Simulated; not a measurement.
# Mo4Si2O8, r2SCAN: a self-consistent calculation at fixed positions

Program: an electronic-structure code (development build), plane waves with its own PAW datasets. The cell is a known structure type with other elements put in, at an estimated volume. It was generated, and needn't be a real material.

## Input

Lengths are in Å, energies in eV and positions fractional. Keys for the starting density, mixing and convergence are left out.

```yaml
crystal:
  lattice:
    - [-2.92758036, 0.0, 4.92235217]
    - [2.92758036, 0.0, 4.92235217]
    - [2.92758036, 5.7339116, 0.0]
  atoms:
    - { symbol: Mo, position: [0.48148, 0.48148, 0.25] }
    - { symbol: Mo, position: [0.76852, 0.76852, 0.25] }
    - { symbol: Mo, position: [0.51852, 0.51852, 0.75] }
    - { symbol: Mo, position: [0.23148, 0.23148, 0.75] }
    - { symbol: Si, position: [0.125, 0.125, 0.25] }
    - { symbol: Si, position: [0.875, 0.875, 0.75] }
    - { symbol: O, position: [0.3222, 0.1386, 0.0968] }
    - { symbol: O, position: [0.1386, 0.3222, 0.4032] }
    - { symbol: O, position: [0.2646, 0.7746, 0.4032] }
    - { symbol: O, position: [0.7746, 0.2646, 0.0968] }
    - { symbol: O, position: [0.6778, 0.8614, 0.9032] }
    - { symbol: O, position: [0.8614, 0.6778, 0.5968] }
    - { symbol: O, position: [0.7354, 0.2254, 0.5968] }
    - { symbol: O, position: [0.2254, 0.7354, 0.9032] }
kpoints:
  mp_grid: { grid: [4, 4, 3], shift: [0.5, 0.5, 0.0] }
magnetization:
  spin_polarized: false
scf:
  occupations: { method: fermi_dirac, width: 0.0254 }
  lower_state_search: "off"
hamiltonian:
  pseudopotentials: { kind: paw }
  xc: r2scan
basis:
  ecutwfc: 500
```

## Result

- Free energy: -25696.0741 eV per cell, -1835.4339 eV per atom (its zero depends on the PAW datasets)
- Energy extrapolated to zero smearing: -25696.0655 eV per cell
- Valence electrons: 112
- k-points at the start of the run: 16
- Spin: not polarised

Electrons near each atom are the smooth valence density's integral over a sphere (radii in Å: Mo 1.40, Si 1.40, O 0.95). The spheres may overlap, only waves up to 11 Å⁻¹ are summed, and the values aren't ionic charges.

| Atom | Electrons |
|---|---|
| Mo 1 | 12.69 |
| Mo 2 | 12.69 |
| Mo 3 | 12.69 |
| Mo 4 | 12.69 |
| Si 5 | 6.38 |
| Si 6 | 6.38 |
| O 7 | 5.87 |
| O 8 | 5.87 |
| O 9 | 5.87 |
| O 10 | 5.87 |
| O 11 | 5.87 |
| O 12 | 5.87 |
| O 13 | 5.87 |
| O 14 | 5.87 |

Long-wave Fourier components of the smooth valence density, as its integral over the cell times exp(-iG·r), in electrons:

| h k l | d, Å | Re | Im |
|---|---|---|---|
| 0 1 0 | 4.608 | -12.8 | 0.00 |
| 0 1 1 | 4.608 | 12.8 | 0.00 |
| 1 0 0 | 4.608 | -12.8 | 0.00 |
| 1 0 -1 | 4.608 | -12.8 | 0.00 |
| 1 1 1 | 3.735 | -0.42 | 0.00 |
| 1 1 -1 | 3.735 | 0.42 | 0.00 |
| 0 1 2 | 3.044 | -2.13 | 0.00 |
| 0 1 -1 | 3.044 | 2.13 | 0.00 |
| 1 0 1 | 3.044 | -2.13 | 0.00 |
| 1 0 -2 | 3.044 | -2.13 | 0.00 |
| 0 0 2 | 2.867 | -19.4 | 0.00 |
| 1 2 0 | 2.777 | -23.4 | 0.00 |
| 1 2 1 | 2.777 | -23.4 | 0.00 |
| 2 1 0 | 2.777 | -23.4 | 0.00 |

This state isn't known to be the ground state.
